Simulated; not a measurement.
# Cu8Cd2Ho2, r2SCAN: a self-consistent calculation at fixed positions

Program: an electronic-structure code (development build), plane waves with its own PAW datasets. The cell is strained, with displaced atoms. It was generated, and needn't be a real material.

## Input

Lengths are in Å, energies in eV and positions fractional. Keys for the starting density, mixing and convergence are left out.

```yaml
crystal:
  lattice:
    - [-3.690195, -0.012076, 3.672129]
    - [3.738485, -0.014282, 3.720419]
    - [-0.002206, 7.406025, -0.026358]
  atoms:
    - { symbol: Cu, position: [0.995593, 0.756023, 0.373187] }
    - { symbol: Cu, position: [0.498334, 0.26227, 0.876503] }
    - { symbol: Cu, position: [0.249209, 0.005699, 0.626782] }
    - { symbol: Cu, position: [0.742785, 0.49931, 0.128338] }
    - { symbol: Cu, position: [0.257805, 0.516327, 0.12856] }
    - { symbol: Cu, position: [0.746118, 0.984218, 0.625338] }
    - { symbol: Cu, position: [0.9857, 0.244879, 0.368662] }
    - { symbol: Cu, position: [0.497971, 0.74227, 0.872453] }
    - { symbol: Cd, position: [0.995261, 0.995564, 0.999443] }
    - { symbol: Cd, position: [0.500011, 0.49324, 0.500901] }
    - { symbol: Ho, position: [0.01123, 0.502377, 0.739639] }
    - { symbol: Ho, position: [0.508011, 0.007215, 0.252444] }
kpoints:
  mp_grid: { grid: [4, 4, 3], shift: [0.5, 0.0, 0.0] }
magnetization:
  spin_polarized: false
scf:
  occupations: { method: gaussian, width: 0.1908 }
  lower_state_search: standard
hamiltonian:
  pseudopotentials: { kind: paw }
  xc: r2scan
basis:
  ecutwfc: 500
```

## Result

- Free energy: -92243.9416 eV per cell, -7686.9951 eV per atom (its zero depends on the PAW datasets)
- Energy extrapolated to zero smearing: -92243.6364 eV per cell
- Valence electrons: 234
- k-points at the start of the run: 24
- Spin: not polarised

Electrons near each atom are the smooth valence density's integral over a sphere (radii in Å: Cu 1.40, Cd 1.40, Ho 1.40). The spheres may overlap, only waves up to 11 Å⁻¹ are summed, and the values aren't ionic charges.

| Atom | Electrons |
|---|---|
| Cu 1 | 18.48 |
| Cu 2 | 18.45 |
| Cu 3 | 18.46 |
| Cu 4 | 18.49 |
| Cu 5 | 18.47 |
| Cu 6 | 18.48 |
| Cu 7 | 18.47 |
| Cu 8 | 18.47 |
| Cd 9 | 18.77 |
| Cd 10 | 18.79 |
| Ho 11 | 18.91 |
| Ho 12 | 18.92 |

Long-wave Fourier components of the smooth valence density, as its integral over the cell times exp(-iG·r), in electrons:

| h k l | d, Å | Re | Im |
|---|---|---|---|
| 0 0 1 | 7.406 | -1.36 | -0.81 |
| 0 1 0 | 5.274 | -0.97 | 2.03 |
| 1 0 0 | 5.206 | -2.08 | 1.79 |
| 0 1 -1 | 4.307 | -13.8 | -11.3 |
| 0 1 1 | 4.285 | -16.3 | 13.1 |
| 1 0 -1 | 4.268 | -19.1 | 12.7 |
| 1 0 1 | 4.250 | -11.5 | -15.0 |
| 1 -1 0 | 3.714 | 3.55 | 0.34 |
| 0 0 2 | 3.703 | -3.69 | -1.63 |
| 1 1 0 | 3.696 | 4.79 | 4.15 |
| 1 -1 1 | 3.321 | 0.44 | 3.40 |
| 1 -1 -1 | 3.319 | 1.63 | -2.29 |
| 1 1 -1 | 3.317 | 4.66 | 3.68 |
| 1 1 1 | 3.298 | 5.20 | -3.98 |

This state isn't known to be the ground state.
